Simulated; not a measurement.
# Ru3B2H, a composed functional: a self-consistent calculation at fixed positions

Program: an electronic-structure code (development build), plane waves with its own PAW datasets. The cell is a known structure type with other elements put in, at an estimated volume. It was generated, and needn't be a real material.

## Input

Lengths are in Å, energies in eV and positions fractional. Keys for the starting density, mixing and convergence are left out.

```yaml
crystal:
  lattice:
    - [4.9434204, 0.0, 0.0]
    - [-2.4717097, 4.28112846, 0.0]
    - [0.0, 0.0, 2.74535116]
  atoms:
    - { symbol: Ru, position: [0.5, 0.0, 0.5], spin: 2.0 }
    - { symbol: Ru, position: [0.5, 0.5, 0.5], spin: 2.0 }
    - { symbol: Ru, position: [0.0, 0.5, 0.5], spin: 2.0 }
    - { symbol: B, position: [0.3333, 0.6667, 0.0], spin: 0.0 }
    - { symbol: B, position: [0.6666, 0.3333, 0.0], spin: 0.0 }
    - { symbol: H, position: [0.0, 0.0, 0.0], spin: 0.0 }
kpoints:
  mp_grid: { grid: [4, 4, 7], shift: [0, 0, 0] }
magnetization:
  spin_polarized: true
scf:
  occupations: { method: gaussian, width: 0.0844 }
hamiltonian:
  pseudopotentials: { kind: paw }
  xc: { exchange: pbe, correlation: pbe, exx: { coeff: 0.229 } }
basis:
  ecutwfc: 420
```

## Result

- Free energy: -17959.3334 eV per cell, -2993.2222 eV per atom (its zero depends on the PAW datasets)
- Energy extrapolated to zero smearing: -17959.3329 eV per cell
- Valence electrons: 55
- k-points at the start of the run: 28
- Spin: collinear
- Total spin moment of the cell: about 4.1 μB

Electrons near each atom are the smooth valence density's integral over a sphere (radii in Å: Ru 1.40, B 1.15, H 0.66). The spheres may overlap, only waves up to 11 Å⁻¹ are summed, and the values aren't ionic charges. The spin moments are the program's own, from other spheres that don't overlap.

| Atom | Electrons | Spin moment, μB |
|---|---|---|
| Ru 1 | 16.34 | 0.85 |
| Ru 2 | 16.34 | 0.84 |
| Ru 3 | 16.34 | 0.84 |
| B 4 | 4.25 | 0.01 |
| B 5 | 4.25 | 0.01 |
| H 6 | 0.46 | 0.47 |

Long-wave Fourier components of the smooth valence density, as its integral over the cell times exp(-iG·r), in electrons:

| h k l | d, Å | Re | Im |
|---|---|---|---|
| 0 1 0 | 4.281 | -13.5 | 0.00 |
| 1 0 0 | 4.281 | -13.5 | 0.00 |
| 1 -1 0 | 4.281 | -13.5 | 0.00 |
| 0 0 1 | 2.745 | -23.4 | 0.00 |
| 1 1 0 | 2.472 | -5.29 | 0.00 |
| 1 -2 0 | 2.472 | -5.29 | 0.00 |
| 2 -1 0 | 2.472 | -5.29 | 0.00 |
| 0 1 1 | 2.311 | 6.80 | 0.00 |
| 0 1 -1 | 2.311 | 6.80 | 0.00 |
| 1 0 1 | 2.311 | 6.79 | 0.00 |
| 1 0 -1 | 2.311 | 6.79 | 0.00 |
| 1 -1 1 | 2.311 | 6.79 | 0.00 |
| 1 -1 -1 | 2.311 | 6.79 | 0.00 |
| 0 2 0 | 2.141 | 19.0 | 0.00 |

This state isn't known to be the ground state.
